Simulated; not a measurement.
# TmSi2Au2, PBE with spin-orbit coupling: a self-consistent calculation at fixed positions

Program: an electronic-structure code (development build), plane waves with its own PAW datasets. The cell is a known structure type with other elements put in, at an estimated volume. It was generated, and needn't be a real material.

## Input

Lengths are in Å, energies in eV and positions fractional. Keys for the starting density, mixing and convergence are left out.

```yaml
crystal:
  lattice:
    - [0.0, 4.204682, 0.0]
    - [4.204682, 0.0, 0.0]
    - [2.102341, 2.102341, -4.978586]
  atoms:
    - { symbol: Tm, position: [0.0, 0.0, 0.0], spin: 2, spin_axis: [0.65101, 0.4235, -0.62995] }
    - { symbol: Si, position: [0.39, 0.39, 0.22] }
    - { symbol: Si, position: [0.61, 0.61, 0.78] }
    - { symbol: Au, position: [0.75, 0.25, 0.5] }
    - { symbol: Au, position: [0.25, 0.75, 0.5] }
kpoints:
  mp_grid: { grid: [5, 5, 4], shift: [0.5, 0.5, 0.5] }
magnetization:
  noncollinear: true
  spin_orbit: true
scf:
  occupations: { method: fermi_dirac }
hamiltonian:
  pseudopotentials: { kind: paw_fr }
  xc: pbe
basis:
  ecutwfc: 420
```

## Result

- Free energy: -40574.7059 eV per cell, -8114.9412 eV per atom (its zero depends on the PAW datasets)
- Energy extrapolated to zero smearing: -40574.5939 eV per cell
- Valence electrons: 69
- k-points at the start of the run: 50
- Spin: spinor wavefunctions
- Total spin moment of the cell: about (0.8, 0.0, -0.6) μB

Electrons near each atom are the smooth valence density's integral over a sphere (radii in Å: Tm 1.40, Si 1.40, Au 1.40). The spheres may overlap, only waves up to 11 Å⁻¹ are summed, and the values aren't ionic charges. The spin moments are the program's own, under a smooth weight round each atom that overlaps its neighbours', so an atom can show some of a neighbour's spin and they needn't add up to the total.

| Atom | Electrons | Spin moment (x, y, z), μB |
|---|---|---|
| Tm 1 | 20.82 | 0.79, 0.00, -0.59 |
| Si 2 | 3.80 | 0.00, 0.00, 0.00 |
| Si 3 | 3.80 | 0.00, 0.00, 0.00 |
| Au 4 | 18.11 | 0.00, 0.00, 0.00 |
| Au 5 | 18.11 | 0.00, 0.00, 0.00 |

Long-wave Fourier components of the smooth valence density, as its integral over the cell times exp(-iG·r), in electrons:

| h k l | d, Å | Re | Im |
|---|---|---|---|
| 0 0 1 | 4.979 | -11.0 | 0.00 |
| 0 1 0 | 3.873 | 14.9 | 0.00 |
| 0 1 1 | 3.873 | 14.9 | 0.00 |
| 1 0 0 | 3.873 | 14.9 | 0.00 |
| 1 0 1 | 3.873 | 14.9 | 0.00 |
| 1 1 1 | 2.973 | -5.48 | 0.00 |
| 1 -1 0 | 2.973 | -5.48 | 0.00 |
| 0 1 2 | 2.605 | 14.9 | 0.00 |
| 0 1 -1 | 2.605 | 14.9 | 0.00 |
| 1 0 2 | 2.605 | 14.9 | 0.00 |
| 1 0 -1 | 2.605 | 14.9 | 0.00 |
| 1 1 0 | 2.553 | 34.2 | 0.00 |
| 1 1 2 | 2.553 | 34.2 | 0.00 |
| 1 -1 1 | 2.553 | 34.2 | 0.00 |

This state isn't known to be the ground state. An open f shell has many self-consistent states, and a run often ends in a higher one.
